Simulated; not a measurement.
# Ni2P2, r2SCAN +U: a self-consistent calculation at fixed positions

Program: an electronic-structure code (development build), plane waves with its own PAW datasets. The cell is a known structure type with other elements put in, at an estimated volume. It was generated, and needn't be a real material.

## Input

Lengths are in Å, energies in eV and positions fractional. Keys for the starting density, mixing and convergence are left out.

```yaml
crystal:
  lattice:
    - [4.882376, 2.441188, 2.441188]
    - [2.441188, 4.882376, 2.441188]
    - [2.441188, 2.441188, 4.882376]
  atoms:
    - { symbol: Ni, position: [0.0, 0.0, 0.0], spin: 3.0 }
    - { symbol: Ni, position: [0.5, 0.5, 0.5], spin: 3.0 }
    - { symbol: P, position: [0.25, 0.25, 0.25] }
    - { symbol: P, position: [0.75, 0.75, 0.75] }
kpoints:
  mp_grid: { grid: [6, 6, 6], shift: [0.5, 0.5, 0.5] }
magnetization:
  spin_polarized: true
scf:
  occupations: { method: fermi_dirac, width: 0.0101 }
hamiltonian:
  pseudopotentials: { kind: paw }
  xc: r2scan
  hubbard:
    projectors: all-electron-ortho-atomic
    sites: [{ species: Ni, l: d, u_eff: 4.98 }]
basis:
  ecutwfc: 500
```

## Result

- Free energy: -13205.0618 eV per cell, -3301.2655 eV per atom (its zero depends on the PAW datasets)
- Energy extrapolated to zero smearing: -13205.0615 eV per cell
- Valence electrons: 46
- k-points at the start of the run: 28
- Spin: collinear
- Total spin moment of the cell: about 2.1 μB

Electrons near each atom are the smooth valence density's integral over a sphere (radii in Å: Ni 1.38, P 1.39). The spheres may overlap, only waves up to 11 Å⁻¹ are summed, and the values aren't ionic charges. The spin moments are the program's own, from other spheres that don't overlap.

| Atom | Electrons | Spin moment, μB |
|---|---|---|
| Ni 1 | 17.54 | 1.31 |
| Ni 2 | 17.54 | 1.31 |
| P 3 | 4.67 | -0.17 |
| P 4 | 4.67 | -0.17 |

Long-wave Fourier components of the smooth valence density, as the integral over the cell of the density times exp(-iG·r), in electrons:

| h k l | d, Å | Re | Im |
|---|---|---|---|
| 2 2 2 | 2.819 | 23.2 | 0.00 |
| 0 1 1 | 2.819 | 23.2 | 0.00 |
| 1 0 1 | 2.819 | 23.2 | 0.00 |
| 1 1 0 | 2.819 | 23.2 | 0.00 |
| 1 2 1 | 2.441 | 26.0 | 0.00 |
| 2 1 1 | 2.441 | 26.0 | 0.00 |
| 1 1 2 | 2.441 | 26.0 | 0.00 |
| 3 3 2 | 1.726 | 18.3 | 0.00 |
| 0 1 -1 | 1.726 | 18.3 | 0.00 |
| 1 0 -1 | 1.726 | 18.3 | 0.00 |
| 1 -1 0 | 1.726 | 18.3 | 0.00 |
| 2 3 3 | 1.726 | 18.3 | 0.00 |
| 3 2 3 | 1.726 | 18.3 | 0.00 |
| 1 2 3 | 1.472 | 15.7 | 0.00 |

This state isn't known to be the ground state.
